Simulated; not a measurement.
# Na2Bi2, a composed functional: a self-consistent calculation at fixed positions

Program: an electronic-structure code (development build), plane waves with its own PAW datasets. The cell is a known structure type with other elements put in, then strained and with its atoms displaced. It was generated, and needn't be a real material.

## Input

Lengths are in Å, energies in eV and positions fractional. Keys for the starting density, mixing and convergence are left out.

```yaml
crystal:
  lattice:
    - [2.454233, 4.187599, 0.036051]
    - [-2.501936, 4.215141, 0.006429]
    - [0.047755, 0.039538, 7.845268]
  atoms:
    - { symbol: Na, position: [0.340392, 0.328576, 0.381895] }
    - { symbol: Na, position: [0.67578, 0.660887, 0.883151] }
    - { symbol: Bi, position: [0.339384, 0.334527, 0.003832] }
    - { symbol: Bi, position: [0.655147, 0.677331, 0.501501] }
kpoints:
  mp_grid: { grid: [4, 4, 3], shift: [0.5, 0.5, 0.0] }
magnetization:
  spin_polarized: false
scf:
  occupations: { method: fermi_dirac, width: 0.0159 }
  lower_state_search: "off"
hamiltonian:
  pseudopotentials: { kind: paw }
  xc: { exchange: { slater: 0.18, rpw86: 0.82 }, correlation: lyp }
basis:
  ecutwfc: 420
```

## Result

- Free energy: -27731.4849 eV per cell, -6932.8712 eV per atom (its zero depends on the PAW datasets)
- Energy extrapolated to zero smearing: -27731.4822 eV per cell
- Valence electrons: 48
- k-points at the start of the run: 24
- Spin: not polarised

Electrons near each atom are the smooth valence density's integral over a sphere (radii in Å: Na 1.40, Bi 1.40). The spheres may overlap, only waves up to 11 Å⁻¹ are summed, and the values aren't ionic charges.

| Atom | Electrons |
|---|---|
| Na 1 | 8.39 |
| Na 2 | 8.38 |
| Bi 3 | 12.79 |
| Bi 4 | 12.79 |

Long-wave Fourier components of the smooth valence density, as its integral over the cell times exp(-iG·r), in electrons:

| h k l | d, Å | Re | Im |
|---|---|---|---|
| 0 0 1 | 7.845 | 0.04 | -0.25 |
| 0 1 0 | 4.290 | -17.5 | 0.12 |
| 1 0 0 | 4.247 | -18.9 | 0.18 |
| 1 1 0 | 4.201 | -17.5 | 0.33 |
| 0 0 2 | 3.922 | 21.3 | 13.8 |
| 0 1 -1 | 3.772 | 7.68 | -7.69 |
| 1 0 1 | 3.760 | -7.94 | -6.43 |
| 0 1 1 | 3.755 | -9.60 | -8.00 |
| 1 1 1 | 3.719 | 8.77 | 7.63 |
| 1 0 -1 | 3.711 | 9.36 | -7.35 |
| 1 1 -1 | 3.688 | -8.43 | 7.68 |
| 1 0 2 | 2.904 | -9.36 | -6.20 |
| 0 1 -2 | 2.902 | -7.81 | 6.66 |
| 0 1 2 | 2.887 | -7.70 | -5.98 |

This state isn't known to be the ground state.
